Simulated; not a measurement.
# Ti2K2P2, PBE: a self-consistent calculation at fixed positions

Program: an electronic-structure code (development build), plane waves with its own PAW datasets. The cell is a known structure type with other elements put in, then strained and with its atoms displaced. It was generated, and needn't be a real material.

## Input

Lengths are in Å, energies in eV and positions fractional. Keys for the starting density, mixing and convergence are left out.

```yaml
crystal:
  lattice:
    - [4.386162, -0.00918, 0.020528]
    - [-0.00918, 4.370568, 0.013748]
    - [0.03682, 0.02466, 7.852127]
  atoms:
    - { symbol: Ti, position: [0.970915, 0.009924, 0.01591] }
    - { symbol: Ti, position: [0.480875, 0.504222, 0.00519] }
    - { symbol: K, position: [0.499104, 0.988569, 0.637506] }
    - { symbol: K, position: [0.025767, 0.509295, 0.351313] }
    - { symbol: P, position: [0.492007, 0.002418, 0.18772] }
    - { symbol: P, position: [0.018425, 0.515748, 0.812566] }
kpoints:
  mp_grid: { grid: [4, 4, 3], shift: [0.0, 0.0, 0.0] }
magnetization:
  spin_polarized: false
scf:
  occupations: { method: fermi_dirac }
  lower_state_search: "off"
hamiltonian:
  pseudopotentials: { kind: paw }
  xc: pbe
basis:
  ecutwfc: 420
```

## Result

- Free energy: -9589.5225 eV per cell, -1598.2537 eV per atom (its zero depends on the PAW datasets)
- Energy extrapolated to zero smearing: -9589.4186 eV per cell
- Valence electrons: 52
- k-points at the start of the run: 26
- Spin: not polarised

Electrons near each atom are the smooth valence density's integral over a sphere (radii in Å: Ti 1.40, K 1.40, P 1.39). The spheres may overlap, only waves up to 11 Å⁻¹ are summed, and the values aren't ionic charges.

| Atom | Electrons |
|---|---|
| Ti 1 | 10.77 |
| Ti 2 | 10.77 |
| K 3 | 7.86 |
| K 4 | 7.89 |
| P 5 | 4.58 |
| P 6 | 4.47 |

Long-wave Fourier components of the smooth valence density, as its integral over the cell times exp(-iG·r), in electrons:

| h k l | d, Å | Re | Im |
|---|---|---|---|
| 0 0 1 | 7.852 | 15.4 | -1.79 |
| 1 0 0 | 4.386 | -0.17 | -1.06 |
| 0 1 0 | 4.370 | -0.01 | 0.79 |
| 0 0 2 | 3.926 | 10.2 | -2.52 |
| 1 0 1 | 3.845 | -0.21 | -3.89 |
| 0 1 1 | 3.829 | -0.77 | 3.05 |
| 1 0 -1 | 3.814 | 0.73 | 5.82 |
| 0 1 -1 | 3.808 | 0.00 | -4.48 |
| 1 -1 0 | 3.102 | 0.18 | 3.70 |
| 1 1 0 | 3.089 | 0.56 | 2.69 |
| 1 0 2 | 2.939 | 0.23 | 11.9 |
| 0 1 2 | 2.930 | 0.37 | -13.3 |
| 1 0 -2 | 2.912 | -1.86 | -10.0 |
| 0 1 -2 | 2.912 | 0.64 | 12.3 |

This state isn't known to be the ground state.
